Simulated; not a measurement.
# O6Ba2YRu, a composed functional: a self-consistent calculation at fixed positions

Program: an electronic-structure code (development build), plane waves with its own PAW datasets. The cell matches entry 1529601 of the Crystallography Open Database, at 1.011 times its volume per atom.

## Input

Lengths are in Å, energies in eV and positions fractional. Keys for the starting density, mixing and convergence are left out.

```yaml
crystal:
  lattice:
    - [0.0, 4.184643, 4.184643]
    - [4.184643, 0.0, 4.184643]
    - [4.184643, 4.184643, 0.0]
  atoms:
    - { symbol: O, position: [0.7343, 0.2657, 0.2657] }
    - { symbol: O, position: [0.2657, 0.7343, 0.2657] }
    - { symbol: O, position: [0.2657, 0.7343, 0.7343] }
    - { symbol: O, position: [0.7343, 0.2657, 0.7343] }
    - { symbol: O, position: [0.2657, 0.2657, 0.7343] }
    - { symbol: O, position: [0.7343, 0.7343, 0.2657] }
    - { symbol: Ba, position: [0.25, 0.25, 0.25] }
    - { symbol: Ba, position: [0.75, 0.75, 0.75] }
    - { symbol: "Y", position: [0.0, 0.0, 0.0] }
    - { symbol: Ru, position: [0.5, 0.5, 0.5] }
kpoints:
  mp_grid: { grid: [2, 2, 2], shift: [0, 0, 0] }
magnetization:
  spin_polarized: false
scf:
  occupations: { method: fermi_dirac, width: 0.063 }
hamiltonian:
  pseudopotentials: { kind: paw }
  xc: { exchange: pbe, correlation: pbe, exx: { coeff: 0.349 } }
basis:
  ecutwfc: 420
```

## Result

The hybrid ran on the mesh above. Its free energy and density were then corrected to a 4×4×4 mesh, by adding the change that a PBE run showed between the two meshes.

- Free energy: -25053.0841 eV per cell, -2505.3084 eV per atom (its zero depends on the PAW datasets)
- Valence electrons: 83
- k-points at the start of the run: 3
- Spin: not polarised

Electrons near each atom are the smooth valence density's integral over a sphere (radii in Å: O 0.95, Ba 1.40, Y 1.40, Ru 1.40). The spheres may overlap, only waves up to 11 Å⁻¹ are summed, and the values aren't ionic charges.

| Atom | Electrons |
|---|---|
| O 1 | 5.72 |
| O 2 | 5.72 |
| O 3 | 5.72 |
| O 4 | 5.72 |
| O 5 | 5.72 |
| O 6 | 5.72 |
| Ba 7 | 7.34 |
| Ba 8 | 7.34 |
| Y 9 | 9.14 |
| Ru 10 | 15.80 |

Long-wave Fourier components of the smooth valence density, as its integral over the cell times exp(-iG·r), in electrons:

| h k l | d, Å | Re | Im |
|---|---|---|---|
| 0 0 1 | 4.832 | -8.04 | 0.00 |
| 0 1 0 | 4.832 | -8.04 | 0.00 |
| 1 0 0 | 4.832 | -8.04 | 0.00 |
| 1 1 1 | 4.832 | -8.04 | 0.00 |
| 0 1 1 | 4.185 | 18.8 | 0.00 |
| 1 0 1 | 4.185 | 18.8 | 0.00 |
| 1 1 0 | 4.185 | 18.8 | 0.00 |
| 0 1 -1 | 2.959 | 12.4 | 0.00 |
| 1 0 -1 | 2.959 | 12.4 | 0.00 |
| 1 1 2 | 2.959 | 12.4 | 0.00 |
| 1 -1 0 | 2.959 | 12.4 | 0.00 |
| 1 2 1 | 2.959 | 12.4 | 0.00 |
| 2 1 1 | 2.959 | 12.4 | 0.00 |
| 0 1 2 | 2.523 | -2.85 | 0.00 |

This state isn't known to be the ground state.
